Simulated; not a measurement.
# K2OsCl6, PBE: a self-consistent calculation at fixed positions

Program: an electronic-structure code (development build), plane waves with its own PAW datasets. The cell is strained, with displaced atoms. It was generated, and needn't be a real material.

## Input

Lengths are in Å, energies in eV and positions fractional. Keys for the starting density, mixing and convergence are left out.

```yaml
crystal:
  lattice:
    - [-0.05302, 5.019649, 5.04855]
    - [5.094907, 0.042787, 4.952744]
    - [5.041406, 4.870341, 0.096288]
  atoms:
    - { symbol: K, position: [0.244937, 0.254637, 0.250683] }
    - { symbol: K, position: [0.750254, 0.749808, 0.752076] }
    - { symbol: Os, position: [0.023215, 0.986778, 0.988875] }
    - { symbol: Cl, position: [0.743831, 0.229382, 0.241914] }
    - { symbol: Cl, position: [0.245187, 0.740445, 0.249602] }
    - { symbol: Cl, position: [0.226565, 0.770705, 0.763967] }
    - { symbol: Cl, position: [0.75646, 0.240156, 0.75951] }
    - { symbol: Cl, position: [0.248101, 0.244067, 0.748072] }
    - { symbol: Cl, position: [0.783466, 0.749962, 0.235987] }
kpoints:
  mp_grid: { grid: [3, 3, 3], shift: [0.5, 0.0, 0.0] }
magnetization:
  spin_polarized: false
scf:
  occupations: { method: fermi_dirac }
  lower_state_search: "off"
hamiltonian:
  pseudopotentials: { kind: paw }
  xc: pbe
basis:
  ecutwfc: 420
```

## Result

- Free energy: -20947.1315 eV per cell, -2327.4591 eV per atom (its zero depends on the PAW datasets)
- Energy extrapolated to zero smearing: -20946.9769 eV per cell
- Valence electrons: 76
- k-points at the start of the run: 14
- Spin: not polarised

Electrons near each atom are the smooth valence density's integral over a sphere (radii in Å: K 1.40, Os 1.40, Cl 1.28). The spheres may overlap, only waves up to 11 Å⁻¹ are summed, and the values aren't ionic charges.

| Atom | Electrons |
|---|---|
| K 1 | 7.78 |
| K 2 | 7.78 |
| Os 3 | 14.73 |
| Cl 4 | 6.18 |
| Cl 5 | 6.21 |
| Cl 6 | 6.29 |
| Cl 7 | 6.19 |
| Cl 8 | 6.21 |
| Cl 9 | 6.23 |

Long-wave Fourier components of the smooth valence density, as the integral over the cell of the density times exp(-iG·r), in electrons:

| h k l | d, Å | Re | Im |
|---|---|---|---|
| 1 0 0 | 5.876 | 15.9 | -1.91 |
| 1 1 1 | 5.795 | 16.8 | 0.18 |
| 0 1 0 | 5.723 | 14.8 | 1.02 |
| 0 0 1 | 5.643 | 14.9 | 0.86 |
| 0 1 1 | 5.094 | 9.91 | 3.60 |
| 1 1 0 | 4.950 | 9.72 | 1.68 |
| 1 0 1 | 4.920 | 9.58 | -0.41 |
| 1 -1 0 | 3.577 | 13.0 | -3.29 |
| 2 1 1 | 3.559 | 13.2 | 0.95 |
| 1 2 1 | 3.551 | 13.5 | 0.92 |
| 1 0 -1 | 3.549 | 13.2 | -1.46 |
| 1 1 2 | 3.502 | 13.3 | 0.33 |
| 0 1 -1 | 3.424 | 12.9 | -0.26 |
| 1 -1 -1 | 3.083 | 7.66 | -3.15 |

This state isn't known to be the ground state.
